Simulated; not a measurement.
# Mn3ZnN, r2SCAN0: a self-consistent calculation at fixed positions

Program: an electronic-structure code (development build), plane waves with its own PAW datasets. The cell matches entry 1009051 of the Crystallography Open Database, at 1.002 times its volume per atom.

## Input

Lengths are in Å, energies in eV and positions fractional. Keys for the starting density, mixing and convergence are left out.

```yaml
crystal:
  lattice:
    - [3.905119, 0.0, 0.0]
    - [0.0, 3.905119, 0.0]
    - [0.0, 0.0, 3.905119]
  atoms:
    - { symbol: Mn, position: [0.0, 0.5, 0.5], spin: 4.5 }
    - { symbol: Mn, position: [0.5, 0.0, 0.5], spin: -4.5 }
    - { symbol: Mn, position: [0.5, 0.5, 0.0], spin: 4.5 }
    - { symbol: Zn, position: [0.0, 0.0, 0.0] }
    - { symbol: "N", position: [0.5, 0.5, 0.5] }
kpoints:
  mp_grid: { grid: [3, 3, 3], shift: [0, 0, 0] }
magnetization:
  spin_polarized: true
scf:
  occupations: { method: cold, width: 0.0259 }
hamiltonian:
  pseudopotentials: { kind: paw }
  xc: r2scan0
basis:
  ecutwfc: 500
```

## Result

The hybrid ran on the mesh above. Its free energy and density were then corrected to a 5×5×5 mesh, by adding the change that an r2SCAN run showed between the two meshes.

- Free energy: -15417.8269 eV per cell, -3083.5654 eV per atom (its zero depends on the PAW datasets)
- Valence electrons: 62
- k-points at the start of the run: 6
- Spin: collinear
- Total spin moment of the cell: about 3.5 μB

Electrons near each atom are the smooth valence density's integral over a sphere (radii in Å: Mn 1.40, Zn 1.40, N 1.02). The spheres may overlap, only waves up to 11 Å⁻¹ are summed, and the values aren't ionic charges. The spin moments are the program's own, from other spheres that don't overlap.

| Atom | Electrons | Spin moment, μB |
|---|---|---|
| Mn 1 | 14.82 | 3.49 |
| Mn 2 | 14.80 | -3.52 |
| Mn 3 | 14.82 | 3.49 |
| Zn 4 | 11.56 | -0.07 |
| N 5 | 5.30 | -0.04 |

Long-wave Fourier components of the smooth valence density, as its integral over the cell times exp(-iG·r), in electrons:

| h k l | d, Å | Re | Im |
|---|---|---|---|
| 0 0 1 | 3.905 | -6.16 | 0.00 |
| 0 1 0 | 3.905 | -6.17 | 0.00 |
| 1 0 0 | 3.905 | -6.16 | 0.00 |
| 0 1 1 | 2.761 | 1.44 | 0.00 |
| 0 1 -1 | 2.761 | 1.44 | 0.00 |
| 1 0 1 | 2.761 | 1.40 | 0.00 |
| 1 0 -1 | 2.761 | 1.40 | 0.00 |
| 1 1 0 | 2.761 | 1.44 | 0.00 |
| 1 -1 0 | 2.761 | 1.44 | 0.00 |
| 1 1 1 | 2.255 | 29.6 | 0.00 |
| 1 1 -1 | 2.255 | 29.6 | 0.00 |
| 1 -1 1 | 2.255 | 29.6 | 0.00 |
| 1 -1 -1 | 2.255 | 29.6 | 0.00 |
| 0 0 2 | 1.953 | 30.5 | 0.00 |

This state isn't known to be the ground state.
